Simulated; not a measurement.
# O4Mn2, r2SCAN0: a self-consistent calculation at fixed positions

Program: an electronic-structure code (development build), plane waves with its own PAW datasets. The cell is a known structure type with other elements put in, at an estimated volume. It was generated, and needn't be a real material.

## Input

Lengths are in Å, energies in eV and positions fractional. Keys for the starting density, mixing and convergence are left out.

```yaml
crystal:
  lattice:
    - [4.517321, 0.0, 0.0]
    - [0.0, 4.517321, 0.0]
    - [0.0, 0.0, 3.109495]
  atoms:
    - { symbol: O, position: [0.307, 0.307, 0.0] }
    - { symbol: O, position: [0.193, 0.807, 0.5] }
    - { symbol: O, position: [0.693, 0.693, 0.0] }
    - { symbol: O, position: [0.807, 0.193, 0.5] }
    - { symbol: Mn, position: [0.0, 0.0, 0.0], spin: 4.5 }
    - { symbol: Mn, position: [0.5, 0.5, 0.5], spin: 4.5 }
kpoints:
  mp_grid: { grid: [4, 4, 6], shift: [0, 0, 0] }
magnetization:
  spin_polarized: true
scf:
  occupations: { method: gaussian, width: 0.2431 }
hamiltonian:
  pseudopotentials: { kind: paw }
  xc: r2scan0
basis:
  ecutwfc: 500
```

## Result

- Free energy: -10076.9087 eV per cell, -1679.4848 eV per atom (its zero depends on the PAW datasets)
- Energy extrapolated to zero smearing: -10076.9086 eV per cell
- Valence electrons: 54
- k-points at the start of the run: 24
- Spin: collinear
- Total spin moment of the cell: about 6.0 μB

Electrons near each atom are the smooth valence density's integral over a sphere (radii in Å: O 0.95, Mn 1.40). The spheres may overlap, only waves up to 11 Å⁻¹ are summed, and the values aren't ionic charges. The spin moments are the program's own, from other spheres that don't overlap.

| Atom | Electrons | Spin moment, μB |
|---|---|---|
| O 1 | 5.69 | -0.15 |
| O 2 | 5.69 | -0.15 |
| O 3 | 5.69 | -0.15 |
| O 4 | 5.69 | -0.15 |
| Mn 5 | 14.89 | 2.95 |
| Mn 6 | 14.89 | 2.95 |

Long-wave Fourier components of the smooth valence density, as its integral over the cell times exp(-iG·r), in electrons:

| h k l | d, Å | Re | Im |
|---|---|---|---|
| 1 1 0 | 3.194 | 23.0 | 0.00 |
| 1 -1 0 | 3.194 | 23.0 | 0.00 |
| 0 1 1 | 2.561 | 12.6 | 0.00 |
| 0 1 -1 | 2.561 | 12.6 | 0.00 |
| 1 0 1 | 2.561 | 12.6 | 0.00 |
| 1 0 -1 | 2.561 | 12.6 | 0.00 |
| 0 2 0 | 2.259 | 6.09 | 0.00 |
| 2 0 0 | 2.259 | 6.09 | 0.00 |
| 1 1 1 | 2.228 | -12.2 | 0.00 |
| 1 1 -1 | 2.228 | -12.2 | 0.00 |
| 1 -1 1 | 2.228 | 12.2 | 0.00 |
| 1 -1 -1 | 2.228 | 12.2 | 0.00 |
| 1 2 0 | 2.020 | 7.52 | 0.00 |
| 1 -2 0 | 2.020 | -7.52 | 0.00 |

This state isn't known to be the ground state.
